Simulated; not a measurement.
# AuHf2, a composed functional: a self-consistent calculation at fixed positions

Program: an electronic-structure code (development build), plane waves with its own PAW datasets. The cell is a known structure type with other elements put in, at an estimated volume. It was generated, and needn't be a real material.

## Input

Lengths are in Å, energies in eV and positions fractional. Keys for the starting density, mixing and convergence are left out.

```yaml
crystal:
  lattice:
    - [0.0, 3.354004, 0.0]
    - [3.354004, 0.0, 0.0]
    - [1.677002, 1.677002, -5.705727]
  atoms:
    - { symbol: Au, position: [0.0, 0.0, 0.0] }
    - { symbol: Hf, position: [0.33, 0.33, 0.34] }
    - { symbol: Hf, position: [0.67, 0.67, 0.66] }
kpoints:
  mp_grid: { grid: [6, 6, 3], shift: [0.5, 0.5, 0.0] }
magnetization:
  spin_polarized: false
scf:
  occupations: { method: fermi_dirac }
  lower_state_search: "off"
hamiltonian:
  pseudopotentials: { kind: paw }
  xc:
    exchange: { pbe: { weight: 1.0, kappa: 0.932, mu: 0.2703 } }
    correlation: pbesol
basis:
  ecutwfc: 420
```

## Result

- Free energy: -44870.7290 eV per cell, -14956.9097 eV per atom (its zero depends on the PAW datasets)
- Energy extrapolated to zero smearing: -44870.7080 eV per cell
- Valence electrons: 71
- k-points at the start of the run: 33
- Spin: not polarised

Electrons near each atom are the smooth valence density's integral over a sphere (radii in Å: Au 1.40, Hf 1.40). The spheres may overlap, only waves up to 11 Å⁻¹ are summed, and the values aren't ionic charges.

| Atom | Electrons |
|---|---|
| Au 1 | 17.89 |
| Hf 2 | 23.96 |
| Hf 3 | 23.96 |

Long-wave Fourier components of the smooth valence density, as its integral over the cell times exp(-iG·r), in electrons:

| h k l | d, Å | Re | Im |
|---|---|---|---|
| 0 0 1 | 5.706 | -8.10 | 0.00 |
| 0 1 0 | 3.218 | -4.99 | 0.00 |
| 0 1 1 | 3.218 | -4.99 | 0.00 |
| 1 0 0 | 3.218 | -4.99 | 0.00 |
| 1 0 1 | 3.218 | -4.99 | 0.00 |
| 0 0 2 | 2.853 | -2.93 | 0.00 |
| 0 1 2 | 2.516 | 40.1 | 0.00 |
| 0 1 -1 | 2.516 | 40.1 | 0.00 |
| 1 0 2 | 2.516 | 40.1 | 0.00 |
| 1 0 -1 | 2.516 | 40.1 | 0.00 |
| 1 1 1 | 2.372 | 37.9 | 0.00 |
| 1 -1 0 | 2.372 | 37.9 | 0.00 |
| 1 1 0 | 2.190 | -6.18 | 0.00 |
| 1 1 2 | 2.190 | -6.18 | 0.00 |

This state isn't known to be the ground state.
